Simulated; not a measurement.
# B11SiO2, a composed functional: a self-consistent calculation at fixed positions

Program: an electronic-structure code (development build), plane waves with its own PAW datasets. The cell is a crystal's, with a point defect. It was generated, and needn't be a real material.

## Input

Lengths are in Å, energies in eV and positions fractional. Keys for the starting density, mixing and convergence are left out.

```yaml
crystal:
  lattice:
    - [2.792829, 1.623384, 4.276826]
    - [-2.789493, 1.705439, 4.243569]
    - [0.07273, -3.133226, 4.186135]
  atoms:
    - { symbol: B, position: [0.829459, 0.279424, 0.784425] }
    - { symbol: Si, position: [0.805741, 0.815937, 0.293703] }
    - { symbol: B, position: [0.330134, 0.781479, 0.79904] }
    - { symbol: B, position: [0.228906, 0.672801, 0.186429] }
    - { symbol: B, position: [0.6581, 0.194558, 0.199914] }
    - { symbol: B, position: [0.180603, 0.208204, 0.680317] }
    - { symbol: B, position: [0.980835, 0.65008, 0.013273] }
    - { symbol: B, position: [0.01686, 0.985274, 0.649609] }
    - { symbol: B, position: [0.63051, 0.005504, 0.011195] }
    - { symbol: B, position: [0.01029, 0.320691, 0.008902] }
    - { symbol: B, position: [0.360523, 0.009278, 0.991689] }
    - { symbol: B, position: [0.009927, 0.984459, 0.35111] }
    - { symbol: O, position: [0.404027, 0.355103, 0.348497] }
    - { symbol: O, position: [0.633892, 0.614937, 0.633396] }
kpoints:
  mp_grid: { grid: [4, 4, 4], shift: [0.0, 0.5, 0.0] }
magnetization:
  spin_polarized: false
scf:
  occupations: { method: fermi_dirac }
  lower_state_search: "off"
hamiltonian:
  pseudopotentials: { kind: paw }
  xc:
    exchange: { pbe: { weight: 1.0, kappa: 1.017, mu: 0.2757 } }
    correlation: pbe
total_charge: -1
basis:
  ecutwfc: 420
```

## Result

- Free energy: -3520.4325 eV per cell, -251.4595 eV per atom (its zero depends on the PAW datasets)
- Energy extrapolated to zero smearing: -3520.3835 eV per cell
- Valence electrons: 50
- k-points at the start of the run: 32
- Spin: not polarised

Electrons near each atom are the smooth valence density's integral over a sphere (radii in Å: B 1.15, Si 1.40, O 0.95). The spheres may overlap, only waves up to 11 Å⁻¹ are summed, and the values aren't ionic charges.

| Atom | Electrons |
|---|---|
| B 1 | 3.69 |
| Si 2 | 6.21 |
| B 3 | 3.71 |
| B 4 | 3.64 |
| B 5 | 4.66 |
| B 6 | 3.56 |
| B 7 | 3.53 |
| B 8 | 3.56 |
| B 9 | 3.81 |
| B 10 | 3.37 |
| B 11 | 3.50 |
| B 12 | 3.56 |
| O 13 | 6.04 |
| O 14 | 5.97 |

Long-wave Fourier components of the smooth valence density, as its integral over the cell times exp(-iG·r), in electrons:

| h k l | d, Å | Re | Im |
|---|---|---|---|
| 0 1 0 | 4.568 | 0.76 | -0.69 |
| 1 0 0 | 4.498 | -1.06 | 0.59 |
| 0 0 1 | 4.440 | 0.70 | -0.91 |
| 1 1 1 | 4.234 | 10.8 | 1.07 |
| 1 1 0 | 3.885 | 2.04 | 0.20 |
| 1 0 1 | 3.864 | 1.00 | 0.73 |
| 0 1 1 | 3.763 | 0.98 | -0.22 |
| 0 1 -1 | 2.810 | 5.73 | 0.36 |
| 1 -1 0 | 2.790 | 5.12 | -1.10 |
| 1 0 -1 | 2.739 | 4.84 | -1.76 |
| 2 1 1 | 2.674 | -12.1 | 0.46 |
| 1 2 1 | 2.668 | -11.6 | -1.43 |
| 1 1 2 | 2.610 | -11.5 | -0.32 |
| 1 -1 1 | 2.397 | -10.6 | 1.59 |

This state isn't known to be the ground state.
